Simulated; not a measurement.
# PtKBr6, PBE: a self-consistent calculation at fixed positions

Program: an electronic-structure code (development build), plane waves with its own PAW datasets. The cell is a crystal's, with a point defect. It was generated, and needn't be a real material.

## Input

Lengths are in Å, energies in eV and positions fractional. Keys for the starting density, mixing and convergence are left out.

```yaml
crystal:
  lattice:
    - [0.022535, 5.089879, 5.092918]
    - [5.072604, 0.042652, 5.072802]
    - [5.070272, 5.067431, 0.044983]
  atoms:
    - { symbol: Pt, position: [0.993037, 0.009934, 0.995982] }
    - { symbol: K, position: [0.753565, 0.73735, 0.761794] }
    - { symbol: Br, position: [0.767811, 0.243981, 0.22437] }
    - { symbol: Br, position: [0.251903, 0.758531, 0.2144] }
    - { symbol: Br, position: [0.236216, 0.759199, 0.775468] }
    - { symbol: Br, position: [0.755736, 0.255636, 0.753185] }
    - { symbol: Br, position: [0.232808, 0.260767, 0.752907] }
    - { symbol: Br, position: [0.77893, 0.750907, 0.229851] }
kpoints:
  mp_grid: { grid: [3, 3, 3], shift: [0.0, 0.0, 0.5] }
magnetization:
  spin_polarized: false
scf:
  occupations: { method: fermi_dirac }
  lower_state_search: "off"
hamiltonian:
  pseudopotentials: { kind: paw }
  xc: pbe
basis:
  ecutwfc: 420
```

## Result

- Free energy: -30764.1030 eV per cell, -3845.5129 eV per atom (its zero depends on the PAW datasets)
- Energy extrapolated to zero smearing: -30763.9887 eV per cell
- Valence electrons: 69
- k-points at the start of the run: 14
- Spin: not polarised

Electrons near each atom are the smooth valence density's integral over a sphere (radii in Å: Pt 1.40, K 1.40, Br 1.40). The spheres may overlap, only waves up to 11 Å⁻¹ are summed, and the values aren't ionic charges.

| Atom | Electrons |
|---|---|
| Pt 1 | 17.29 |
| K 2 | 7.80 |
| Br 3 | 6.15 |
| Br 4 | 6.08 |
| Br 5 | 6.10 |
| Br 6 | 6.07 |
| Br 7 | 6.04 |
| Br 8 | 6.09 |

Long-wave Fourier components of the smooth valence density, as its integral over the cell times exp(-iG·r), in electrons:

| h k l | d, Å | Re | Im |
|---|---|---|---|
| 1 1 1 | 5.884 | 18.4 | -7.17 |
| 1 0 0 | 5.849 | 18.4 | 7.85 |
| 0 1 0 | 5.819 | 15.1 | 6.25 |
| 0 0 1 | 5.815 | 19.9 | 7.81 |
| 0 1 1 | 5.060 | 17.9 | 0.25 |
| 1 1 0 | 5.060 | 17.8 | -0.86 |
| 1 0 1 | 5.057 | 17.8 | 0.97 |
| 2 1 1 | 3.600 | 10.7 | 0.49 |
| 1 2 1 | 3.587 | 10.5 | 0.26 |
| 1 1 2 | 3.584 | 11.0 | -0.71 |
| 1 -1 0 | 3.570 | 10.3 | 0.59 |
| 1 0 -1 | 3.569 | 10.8 | 0.39 |
| 0 1 -1 | 3.554 | 10.5 | 1.50 |
| 2 2 1 | 3.067 | 11.0 | 5.02 |

This state isn't known to be the ground state.
